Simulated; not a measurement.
# SrSn2Ag2, a composed functional: a self-consistent calculation at fixed positions

Program: an electronic-structure code (development build), plane waves with its own PAW datasets. The cell is strained, with displaced atoms. It was generated, and needn't be a real material.

## Input

Lengths are in Å, energies in eV and positions fractional. Keys for the starting density, mixing and convergence are left out.

```yaml
crystal:
  lattice:
    - [0.071807, 4.691041, 0.04633]
    - [4.743524, 0.071807, 0.009375]
    - [2.395892, 2.323238, -5.919396]
  atoms:
    - { symbol: Sr, position: [0.039422, 0.005968, 0.016526] }
    - { symbol: Sn, position: [0.312243, 0.343499, 0.24575] }
    - { symbol: Sn, position: [0.587071, 0.573375, 0.779908] }
    - { symbol: Ag, position: [0.762365, 0.223319, 0.540125] }
    - { symbol: Ag, position: [0.285839, 0.752923, 0.51083] }
kpoints:
  mp_grid: { grid: [4, 4, 3], shift: [0.5, 0.0, 0.0] }
magnetization:
  spin_polarized: false
scf:
  occupations: { method: fermi_dirac }
  lower_state_search: "off"
hamiltonian:
  pseudopotentials: { kind: paw }
  xc: { exchange: { rpbe: 0.65, b88: 0.35 }, correlation: pbe }
basis:
  ecutwfc: 420
```

## Result

- Free energy: -30832.0718 eV per cell, -6166.4144 eV per atom (its zero depends on the PAW datasets)
- Energy extrapolated to zero smearing: -30832.0417 eV per cell
- Valence electrons: 76
- k-points at the start of the run: 24
- Spin: not polarised

Electrons near each atom are the smooth valence density's integral over a sphere (radii in Å: Sr 1.40, Sn 1.40, Ag 1.40). The spheres may overlap, only waves up to 11 Å⁻¹ are summed, and the values aren't ionic charges.

| Atom | Electrons |
|---|---|
| Sr 1 | 8.02 |
| Sn 2 | 12.36 |
| Sn 3 | 12.38 |
| Ag 4 | 18.10 |
| Ag 5 | 18.08 |

Long-wave Fourier components of the smooth valence density, as its integral over the cell times exp(-iG·r), in electrons:

| h k l | d, Å | Re | Im |
|---|---|---|---|
| 0 0 1 | 5.946 | -23.0 | 4.37 |
| 0 1 0 | 4.410 | -5.95 | -4.14 |
| 0 1 1 | 4.399 | -8.92 | -3.74 |
| 1 0 0 | 4.391 | -9.00 | -5.56 |
| 1 0 1 | 4.333 | -11.3 | -6.12 |
| 1 1 1 | 3.386 | -6.06 | 13.0 |
| 1 -1 0 | 3.284 | -3.93 | 5.94 |
| 1 0 -1 | 3.057 | 19.3 | 3.74 |
| 0 1 -1 | 3.047 | 9.04 | 2.40 |
| 0 1 2 | 3.036 | 11.9 | 0.39 |
| 1 0 2 | 2.998 | 14.2 | -2.09 |
| 0 0 2 | 2.973 | 12.2 | -6.16 |
| 1 1 0 | 2.964 | 28.7 | -3.33 |
| 1 1 2 | 2.921 | 30.0 | -10.2 |

This state isn't known to be the ground state.
